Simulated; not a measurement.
# Si2Y, r2SCAN: a self-consistent calculation at fixed positions

Program: an electronic-structure code (development build), plane waves with its own PAW datasets. The cell is a known structure type with other elements put in, at an estimated volume. It was generated, and needn't be a real material.

## Input

Lengths are in Å, energies in eV and positions fractional. Keys for the starting density, mixing and convergence are left out.

```yaml
crystal:
  lattice:
    - [4.082714, 0.0, 0.0]
    - [-2.041357, 3.535735, 0.0]
    - [0.0, 0.0, 3.98009]
  atoms:
    - { symbol: Si, position: [0.3333, 0.6667, 0.5] }
    - { symbol: Si, position: [0.6666, 0.3333, 0.5] }
    - { symbol: "Y", position: [0.0, 0.0, 0.0] }
kpoints:
  mp_grid: { grid: [5, 5, 5], shift: [0.0, 0.0, 0.5] }
magnetization:
  spin_polarized: false
scf:
  occupations: { method: fermi_dirac, width: 0.011 }
  lower_state_search: "off"
hamiltonian:
  pseudopotentials: { kind: paw }
  xc: r2scan
basis:
  ecutwfc: 500
```

## Result

- Free energy: -5139.5762 eV per cell, -1713.1921 eV per atom (its zero depends on the PAW datasets)
- Energy extrapolated to zero smearing: -5139.5755 eV per cell
- Valence electrons: 19
- k-points at the start of the run: 27
- Spin: not polarised

Electrons near each atom are the smooth valence density's integral over a sphere (radii in Å: Si 1.40, Y 1.40). The spheres may overlap, only waves up to 11 Å⁻¹ are summed, and the values aren't ionic charges.

| Atom | Electrons |
|---|---|
| Si 1 | 3.62 |
| Si 2 | 3.62 |
| Y 3 | 8.90 |

Long-wave Fourier components of the smooth valence density, as its integral over the cell times exp(-iG·r), in electrons:

| h k l | d, Å | Re | Im |
|---|---|---|---|
| 0 0 1 | 3.980 | 2.98 | 0.00 |
| 0 1 0 | 3.536 | 4.60 | 0.00 |
| 1 0 0 | 3.536 | 4.59 | 0.00 |
| 1 -1 0 | 3.536 | 4.59 | 0.00 |
| 0 1 1 | 2.643 | 5.09 | 0.00 |
| 0 1 -1 | 2.643 | 5.09 | 0.00 |
| 1 0 1 | 2.643 | 5.09 | 0.00 |
| 1 0 -1 | 2.643 | 5.09 | 0.00 |
| 1 -1 1 | 2.643 | 5.09 | 0.00 |
| 1 -1 -1 | 2.643 | 5.09 | 0.00 |
| 1 1 0 | 2.041 | 3.06 | 0.00 |
| 1 -2 0 | 2.041 | 3.06 | 0.00 |
| 2 -1 0 | 2.041 | 3.06 | 0.00 |
| 0 0 2 | 1.990 | 2.76 | 0.00 |

This state isn't known to be the ground state.
